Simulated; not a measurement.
# SnH3Cl, r2SCAN: a self-consistent calculation at fixed positions

Program: an electronic-structure code (development build), plane waves with its own PAW datasets. The system is an isolated atom, molecule or cluster in a periodic box.

## Input

Lengths are in Å, energies in eV and positions fractional. Keys for the starting density, mixing and convergence are left out.

```yaml
crystal:
  lattice:
    - [13.260668, 0.0, 0.0]
    - [0.0, 13.920822, 0.0]
    - [0.0, 0.0, 13.83528]
  atoms:
    - { symbol: Sn, position: [0.456985478, 0.501260182, 0.511972975] }
    - { symbol: H, position: [0.405477728, 0.478557135, 0.611591311] }
    - { symbol: H, position: [0.594760766, 0.526093952, 0.526462238] }
    - { symbol: Cl, position: [0.434943028, 0.386021946, 0.388408689] }
    - { symbol: H, position: [0.405239234, 0.613978054, 0.469813817] }
kpoints:
  mp_grid: { grid: [1, 1, 1], shift: [0.0, 0.0, 0.0] }
magnetization:
  spin_polarized: false
scf:
  occupations: { method: fixed }
  lower_state_search: "off"
hamiltonian:
  pseudopotentials: { kind: paw }
  xc: r2scan
basis:
  ecutwfc: 500
```

## Result

- Free energy: -7169.9069 eV per cell, -1433.9814 eV per atom (its zero depends on the PAW datasets)
- Valence electrons: 24
- k-points at the start of the run: 1
- Spin: not polarised

Electrons near each atom are the smooth valence density's integral over a sphere (radii in Å: Sn 1.40, H 0.66, Cl 1.28). The spheres may overlap, only waves up to 11 Å⁻¹ are summed, and the values aren't ionic charges.

| Atom | Electrons |
|---|---|
| Sn 1 | 12.45 |
| H 2 | 0.73 |
| H 3 | 0.60 |
| Cl 4 | 6.21 |
| H 5 | 0.62 |

Long-wave Fourier components of the smooth valence density, as its integral over the cell times exp(-iG·r), in electrons:

| h k l | d, Å | Re | Im |
|---|---|---|---|
| 0 1 0 | 13.921 | -21.3 | -3.74 |
| 0 0 1 | 13.835 | -21.3 | -2.89 |
| 1 0 0 | 13.261 | -21.6 | -6.83 |
| 0 1 1 | 9.813 | 16.5 | 4.22 |
| 0 1 -1 | 9.813 | 21.8 | 0.87 |
| 1 1 0 | 9.602 | 17.7 | 9.18 |
| 1 -1 0 | 9.602 | 20.8 | 2.49 |
| 1 0 1 | 9.573 | 18.0 | 8.40 |
| 1 0 -1 | 9.573 | 20.6 | 3.31 |
| 1 1 1 | 7.888 | -13.2 | -7.88 |
| 1 1 -1 | 7.888 | -19.5 | -6.84 |
| 1 -1 1 | 7.888 | -20.0 | -5.19 |
| 1 -1 -1 | 7.888 | -16.9 | -0.35 |
| 0 2 0 | 6.960 | 15.0 | 4.98 |

This state isn't known to be the ground state.
